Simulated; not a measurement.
# AuMg, r2SCAN: a self-consistent calculation at fixed positions

Program: an electronic-structure code (development build), plane waves with its own PAW datasets. The cell is a known structure type with other elements put in, then strained and with its atoms displaced. It was generated, and needn't be a real material.

## Input

Lengths are in Å, energies in eV and positions fractional. Keys for the starting density, mixing and convergence are left out.

```yaml
crystal:
  lattice:
    - [3.156873, 0.019593, -0.112482]
    - [0.019593, 3.295488, -0.008242]
    - [-0.112482, -0.008242, 3.318304]
  atoms:
    - { symbol: Au, position: [0.93647, 0.984301, 0.066993] }
    - { symbol: Mg, position: [0.404629, 0.569778, 0.479856] }
kpoints:
  mp_grid: { grid: [6, 6, 5], shift: [0.0, 0.0, 0.0] }
magnetization:
  spin_polarized: false
scf:
  occupations: { method: gaussian, width: 0.0415 }
  lower_state_search: "off"
hamiltonian:
  pseudopotentials: { kind: paw }
  xc: r2scan
basis:
  ecutwfc: 500
```

## Result

- Free energy: -15090.6997 eV per cell, -7545.3499 eV per atom (its zero depends on the PAW datasets)
- Energy extrapolated to zero smearing: -15090.6996 eV per cell
- Valence electrons: 29
- k-points at the start of the run: 92
- Spin: not polarised

Electrons near each atom are the smooth valence density's integral over a sphere (radii in Å: Au 1.40, Mg 1.40). The spheres may overlap, only waves up to 11 Å⁻¹ are summed, and the values aren't ionic charges.

| Atom | Electrons |
|---|---|
| Au 1 | 18.00 |
| Mg 2 | 9.26 |

Long-wave Fourier components of the smooth valence density, as its integral over the cell times exp(-iG·r), in electrons:

| h k l | d, Å | Re | Im |
|---|---|---|---|
| 0 0 1 | 3.312 | 4.27 | -6.21 |
| 0 1 0 | 3.295 | 5.94 | 4.45 |
| 1 0 0 | 3.151 | 5.32 | 0.64 |
| 1 0 -1 | 2.366 | 11.8 | 9.48 |
| 0 1 -1 | 2.341 | 13.0 | 1.07 |
| 0 1 1 | 2.331 | 14.4 | -4.72 |
| 1 1 0 | 2.291 | 13.7 | 5.12 |
| 1 -1 0 | 2.264 | 11.2 | 7.80 |
| 1 0 1 | 2.208 | 12.7 | 3.84 |
| 1 1 -1 | 1.933 | -1.63 | 5.07 |
| 1 -1 -1 | 1.911 | 1.44 | -0.15 |
| 1 1 1 | 1.839 | 0.78 | -1.09 |
| 1 -1 1 | 1.830 | 3.75 | -5.70 |
| 0 0 2 | 1.656 | 8.08 | -2.34 |

This state isn't known to be the ground state.
